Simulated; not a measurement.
# V4O6, PBE: a self-consistent calculation at fixed positions

Program: an electronic-structure code (development build), plane waves with its own PAW datasets. The cell is strained, with displaced atoms. It was generated, and needn't be a real material.

## Input

Lengths are in Å, energies in eV and positions fractional. Keys for the starting density, mixing and convergence are left out.

```yaml
crystal:
  lattice:
    - [5.44580951, 0.04018153, -0.12408473]
    - [3.2472262, 4.36749079, -0.05026028]
    - [3.13383081, 1.65745878, 3.99463448]
  atoms:
    - { symbol: V, position: [0.09742208, 0.10258906, 0.11433017] }
    - { symbol: V, position: [0.37227779, 0.39715594, 0.42902551] }
    - { symbol: V, position: [0.90587631, 0.85864213, 0.92605268] }
    - { symbol: V, position: [0.56465209, 0.63076892, 0.58426997] }
    - { symbol: O, position: [0.67230365, 0.80326053, 0.28006336] }
    - { symbol: O, position: [0.2431769, 0.69954483, 0.81349674] }
    - { symbol: O, position: [0.83417366, 0.2243046, 0.69809224] }
    - { symbol: O, position: [0.27548485, 0.21495647, 0.76538793] }
    - { symbol: O, position: [0.76933066, 0.27006151, 0.19874863] }
    - { symbol: O, position: [0.18849388, 0.77758023, 0.27581106] }
kpoints:
  mp_grid: { grid: [5, 5, 5], shift: [0.0, 0.0, 0.5] }
magnetization:
  spin_polarized: false
scf:
  occupations: { method: cold, width: 0.0852 }
  lower_state_search: "off"
hamiltonian:
  pseudopotentials: { kind: paw }
  xc: pbe
basis:
  ecutwfc: 420
```

## Result

- Free energy: -15017.1249 eV per cell, -1501.7125 eV per atom (its zero depends on the PAW datasets)
- Energy extrapolated to zero smearing: -15017.1255 eV per cell
- Valence electrons: 88
- k-points at the start of the run: 63
- Spin: not polarised

Electrons near each atom are the smooth valence density's integral over a sphere (radii in Å: V 1.40, O 0.95). The spheres may overlap, only waves up to 11 Å⁻¹ are summed, and the values aren't ionic charges.

| Atom | Electrons |
|---|---|
| V 1 | 19.49 |
| V 2 | 16.76 |
| V 3 | 17.59 |
| V 4 | 18.14 |
| O 5 | 7.14 |
| O 6 | 6.95 |
| O 7 | 6.11 |
| O 8 | 6.85 |
| O 9 | 6.61 |
| O 10 | 6.92 |

Long-wave Fourier components of the smooth valence density, as its integral over the cell times exp(-iG·r), in electrons:

| h k l | d, Å | Re | Im |
|---|---|---|---|
| 1 1 1 | 4.607 | -1.58 | 0.50 |
| 1 0 0 | 4.097 | 2.50 | -4.23 |
| 0 0 1 | 4.056 | -0.59 | -1.55 |
| 0 1 0 | 4.021 | 1.73 | 2.56 |
| 1 1 0 | 3.702 | 17.4 | -0.39 |
| 0 1 1 | 3.621 | 18.8 | -2.58 |
| 1 0 1 | 3.533 | 24.5 | -0.26 |
| 2 1 1 | 2.700 | -31.0 | -3.51 |
| 1 2 1 | 2.694 | -34.8 | -1.47 |
| 1 1 2 | 2.646 | -30.3 | -0.54 |
| 1 0 -1 | 2.495 | 20.7 | 2.07 |
| 0 1 -1 | 2.432 | 19.1 | 3.71 |
| 1 -1 0 | 2.426 | 20.2 | 4.98 |
| 2 2 1 | 2.361 | 0.92 | 0.88 |

This state isn't known to be the ground state.
